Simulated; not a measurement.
# F6PbYCs2, r2SCAN: a self-consistent calculation at fixed positions

Program: an electronic-structure code (development build), plane waves with its own PAW datasets. The cell is a known structure type with other elements put in, at an estimated volume. It was generated, and needn't be a real material.

## Input

Lengths are in Å, energies in eV and positions fractional. Keys for the starting density, mixing and convergence are left out.

```yaml
crystal:
  lattice:
    - [0.0, 4.712631, 4.712631]
    - [4.712631, 0.0, 4.712631]
    - [4.712631, 4.712631, 0.0]
  atoms:
    - { symbol: F, position: [0.775, 0.225, 0.225] }
    - { symbol: F, position: [0.225, 0.775, 0.225] }
    - { symbol: F, position: [0.225, 0.775, 0.775] }
    - { symbol: F, position: [0.775, 0.225, 0.775] }
    - { symbol: F, position: [0.225, 0.225, 0.775] }
    - { symbol: F, position: [0.775, 0.775, 0.225] }
    - { symbol: Pb, position: [0.5, 0.5, 0.5] }
    - { symbol: "Y", position: [0.0, 0.0, 0.0] }
    - { symbol: Cs, position: [0.25, 0.25, 0.25] }
    - { symbol: Cs, position: [0.75, 0.75, 0.75] }
kpoints:
  mp_grid: { grid: [4, 4, 4], shift: [0.0, 0.0, 0.0] }
magnetization:
  spin_polarized: false
scf:
  occupations: { method: fermi_dirac }
  lower_state_search: "off"
hamiltonian:
  pseudopotentials: { kind: paw }
  xc: r2scan
basis:
  ecutwfc: 500
```

## Result

- Free energy: -32024.6492 eV per cell, -3202.4649 eV per atom (its zero depends on the PAW datasets)
- Energy extrapolated to zero smearing: -32024.5526 eV per cell
- Valence electrons: 85
- k-points at the start of the run: 8
- Spin: not polarised

Electrons near each atom are the smooth valence density's integral over a sphere (radii in Å: F 0.96, Pb 1.40, Y 1.40, Cs 1.40). The spheres may overlap, only waves up to 11 Å⁻¹ are summed, and the values aren't ionic charges.

| Atom | Electrons |
|---|---|
| F 1 | 6.74 |
| F 2 | 6.74 |
| F 3 | 6.74 |
| F 4 | 6.74 |
| F 5 | 6.74 |
| F 6 | 6.74 |
| Pb 7 | 11.83 |
| Y 8 | 9.25 |
| Cs 9 | 6.68 |
| Cs 10 | 6.68 |

Long-wave Fourier components of the smooth valence density, as its integral over the cell times exp(-iG·r), in electrons:

| h k l | d, Å | Re | Im |
|---|---|---|---|
| 0 0 1 | 5.442 | 3.33 | 0.00 |
| 0 1 0 | 5.442 | 3.33 | 0.00 |
| 1 0 0 | 5.442 | 3.33 | 0.00 |
| 1 1 1 | 5.442 | 3.33 | 0.00 |
| 0 1 1 | 4.713 | 20.6 | 0.00 |
| 1 0 1 | 4.713 | 20.6 | 0.00 |
| 1 1 0 | 4.713 | 20.6 | 0.00 |
| 0 1 -1 | 3.332 | 10.8 | 0.00 |
| 1 0 -1 | 3.332 | 10.8 | 0.00 |
| 1 1 2 | 3.332 | 10.8 | 0.00 |
| 1 2 1 | 3.332 | 10.8 | 0.00 |
| 1 -1 0 | 3.332 | 10.8 | 0.00 |
| 2 1 1 | 3.332 | 10.8 | 0.00 |
| 0 1 2 | 2.842 | -3.62 | 0.00 |

This state isn't known to be the ground state.
